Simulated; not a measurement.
# Be4Te4, PBE: a self-consistent calculation at fixed positions

Program: an electronic-structure code (development build), plane waves with its own PAW datasets. The cell is disordered. It was generated, and needn't be a real material.

## Input

Lengths are in Å, energies in eV and positions fractional. Keys for the starting density, mixing and convergence are left out.

```yaml
crystal:
  lattice:
    - [5.330545, -0.684487, -0.215167]
    - [0.537241, 5.971566, 0.500538]
    - [0.241339, 0.304972, 5.803208]
  atoms:
    - { symbol: Be, position: [0.21378, 0.380117, 0.584753] }
    - { symbol: Be, position: [0.492838, 0.994241, 0.823386] }
    - { symbol: Be, position: [0.808551, 0.16532, 0.514526] }
    - { symbol: Be, position: [0.879762, 0.026492, 0.076819] }
    - { symbol: Te, position: [0.95498, 0.554771, 0.112868] }
    - { symbol: Te, position: [0.190683, 0.857476, 0.462475] }
    - { symbol: Te, position: [0.442656, 0.284094, 0.16636] }
    - { symbol: Te, position: [0.684838, 0.60373, 0.627157] }
kpoints:
  mp_grid: { grid: [4, 3, 3], shift: [0.0, 0.0, 0.0] }
magnetization:
  spin_polarized: false
scf:
  occupations: { method: fermi_dirac }
  lower_state_search: "off"
hamiltonian:
  pseudopotentials: { kind: paw }
  xc: pbe
basis:
  ecutwfc: 420
```

## Result

- Free energy: -28284.1859 eV per cell, -3535.5232 eV per atom (its zero depends on the PAW datasets)
- Energy extrapolated to zero smearing: -28284.1086 eV per cell
- Valence electrons: 72
- k-points at the start of the run: 19
- Spin: not polarised

Electrons near each atom are the smooth valence density's integral over a sphere (radii in Å: Be 1.31, Te 1.40). The spheres may overlap, only waves up to 11 Å⁻¹ are summed, and the values aren't ionic charges.

| Atom | Electrons |
|---|---|
| Be 1 | 1.29 |
| Be 2 | 1.29 |
| Be 3 | 1.34 |
| Be 4 | 1.23 |
| Te 5 | 13.99 |
| Te 6 | 14.00 |
| Te 7 | 13.98 |
| Te 8 | 13.97 |

Long-wave Fourier components of the smooth valence density, as its integral over the cell times exp(-iG·r), in electrons:

| h k l | d, Å | Re | Im |
|---|---|---|---|
| 0 1 0 | 5.953 | -15.6 | 7.84 |
| 0 0 1 | 5.760 | -6.27 | -12.5 |
| 1 0 0 | 5.374 | 0.25 | -0.28 |
| 0 1 1 | 4.460 | -19.5 | -14.7 |
| 1 -1 0 | 4.073 | 0.75 | -30.0 |
| 1 0 1 | 3.930 | -9.00 | 0.82 |
| 1 0 -1 | 3.929 | 12.5 | 6.90 |
| 1 1 0 | 3.911 | -4.89 | -1.38 |
| 0 1 -1 | 3.880 | 0.89 | -15.9 |
| 1 -1 -1 | 3.485 | 5.55 | -4.99 |
| 1 1 1 | 3.382 | -0.77 | 18.5 |
| 1 -1 1 | 3.186 | -14.0 | 9.99 |
| 1 1 -1 | 3.106 | -29.9 | 11.6 |
| 0 2 0 | 2.977 | -0.20 | -2.09 |

This state isn't known to be the ground state.
